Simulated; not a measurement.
# CoS4Ni2Ge, a composed functional: a self-consistent calculation at fixed positions

Program: an electronic-structure code (development build), plane waves with its own PAW datasets. The cell is a known structure type with other elements put in, at an estimated volume. It was generated, and needn't be a real material.

## Input

Lengths are in Å, energies in eV and positions fractional. Keys for the starting density, mixing and convergence are left out.

```yaml
crystal:
  lattice:
    - [0.0, 5.31248581, 0.0]
    - [5.31248581, 0.0, 0.0]
    - [2.6562429, 2.6562429, -5.2520453]
  atoms:
    - { symbol: Co, position: [0.0, 0.0, 0.0] }
    - { symbol: S, position: [0.387, 0.387, 0.736] }
    - { symbol: S, position: [0.613, 0.123, 0.264] }
    - { symbol: S, position: [0.877, 0.877, 0.736] }
    - { symbol: S, position: [0.123, 0.613, 0.264] }
    - { symbol: Ni, position: [0.75, 0.25, 0.5] }
    - { symbol: Ni, position: [0.25, 0.75, 0.5] }
    - { symbol: Ge, position: [0.5, 0.5, 0.0] }
kpoints:
  mp_grid: { grid: [4, 4, 4], shift: [0.0, 0.0, 0.5] }
magnetization:
  spin_polarized: false
scf:
  occupations: { method: fermi_dirac, width: 0.1066 }
  lower_state_search: "off"
hamiltonian:
  pseudopotentials: { kind: paw }
  xc:
    exchange: { pbe: { weight: 1.0, kappa: 0.968, mu: 0.1939 } }
    correlation: lda
basis:
  ecutwfc: 420
```

## Result

- Free energy: -24850.1333 eV per cell, -3106.2667 eV per atom (its zero depends on the PAW datasets)
- Energy extrapolated to zero smearing: -24849.9591 eV per cell
- Valence electrons: 91
- k-points at the start of the run: 11
- Spin: not polarised

Electrons near each atom are the smooth valence density's integral over a sphere (radii in Å: Co 1.39, S 1.32, Ni 1.38, Ge 1.40). The spheres may overlap, only waves up to 11 Å⁻¹ are summed, and the values aren't ionic charges.

| Atom | Electrons |
|---|---|
| Co 1 | 16.54 |
| S 2 | 5.48 |
| S 3 | 5.48 |
| S 4 | 5.48 |
| S 5 | 5.48 |
| Ni 6 | 17.91 |
| Ni 7 | 17.91 |
| Ge 8 | 13.21 |

Long-wave Fourier components of the smooth valence density, as its integral over the cell times exp(-iG·r), in electrons:

| h k l | d, Å | Re | Im |
|---|---|---|---|
| 0 0 1 | 5.252 | -6.88 | 0.00 |
| 0 1 0 | 4.741 | 2.86 | 0.00 |
| 1 0 0 | 4.741 | 2.86 | 0.00 |
| 0 1 1 | 4.741 | 2.86 | 0.00 |
| 1 0 1 | 4.741 | 2.86 | 0.00 |
| 1 1 1 | 3.756 | -5.27 | 0.00 |
| 1 -1 0 | 3.756 | -5.27 | 0.00 |
| 1 1 0 | 3.055 | 49.9 | 10.8 |
| 1 1 2 | 3.055 | 49.9 | -10.8 |
| 1 -1 1 | 3.055 | 49.9 | 10.8 |
| 1 -1 -1 | 3.055 | 49.9 | -10.8 |
| 0 1 -1 | 2.924 | 3.26 | 0.00 |
| 1 0 -1 | 2.924 | 3.26 | 0.00 |
| 0 1 2 | 2.924 | 3.26 | 0.00 |

This state isn't known to be the ground state.
